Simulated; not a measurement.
# GeBaGaH, r2SCAN: a self-consistent calculation at fixed positions

Program: an electronic-structure code (development build), plane waves with its own PAW datasets. The cell matches entry 4124015 of the Crystallography Open Database, at 1.000 times its volume per atom.

## Input

Lengths are in Å, energies in eV and positions fractional. Keys for the starting density, mixing and convergence are left out.

```yaml
crystal:
  lattice:
    - [2.16719, 3.753682, 0.0]
    - [-2.16719, 3.753682, 0.0]
    - [0.0, 0.0, 5.189475]
  atoms:
    - { symbol: Ge, position: [0.3333, 0.3334, 0.4437] }
    - { symbol: Ba, position: [0.0, 0.0, 0.0] }
    - { symbol: Ga, position: [0.6667, 0.6666, 0.5432] }
    - { symbol: H, position: [0.6667, 0.6666, 0.873] }
kpoints:
  mp_grid: { grid: [5, 5, 4], shift: [0.0, 0.0, 0.5] }
magnetization:
  spin_polarized: false
scf:
  occupations: { method: fermi_dirac }
  lower_state_search: "off"
hamiltonian:
  pseudopotentials: { kind: paw }
  xc: r2scan
basis:
  ecutwfc: 500
```

## Result

- Free energy: -14076.0092 eV per cell, -3519.0023 eV per atom (its zero depends on the PAW datasets)
- Energy extrapolated to zero smearing: -14076.0083 eV per cell
- Valence electrons: 38
- k-points at the start of the run: 30
- Spin: not polarised

Electrons near each atom are the smooth valence density's integral over a sphere (radii in Å: Ge 1.40, Ba 1.40, Ga 1.40, H 0.66). The spheres may overlap, only waves up to 11 Å⁻¹ are summed, and the values aren't ionic charges.

| Atom | Electrons |
|---|---|
| Ge 1 | 13.02 |
| Ba 2 | 7.38 |
| Ga 3 | 12.16 |
| H 4 | 0.70 |

Long-wave Fourier components of the smooth valence density, as its integral over the cell times exp(-iG·r), in electrons:

| h k l | d, Å | Re | Im |
|---|---|---|---|
| 0 0 1 | 5.189 | -15.0 | -0.57 |
| 0 1 0 | 3.754 | -6.19 | -0.02 |
| 1 0 0 | 3.754 | -6.18 | -0.02 |
| 1 1 0 | 3.754 | -6.18 | 0.02 |
| 0 1 1 | 3.041 | 6.68 | 0.98 |
| 0 1 -1 | 3.041 | 17.8 | 0.54 |
| 1 0 1 | 3.041 | 6.66 | 0.98 |
| 1 0 -1 | 3.041 | 17.8 | 0.54 |
| 1 1 1 | 3.041 | 17.8 | -0.54 |
| 1 1 -1 | 3.041 | 6.66 | -0.98 |
| 0 0 2 | 2.595 | 16.2 | 2.08 |
| 1 2 0 | 2.167 | 17.0 | 0.00 |
| 1 -1 0 | 2.167 | 17.0 | 0.00 |
| 2 1 0 | 2.167 | 17.0 | 0.00 |

This state isn't known to be the ground state.
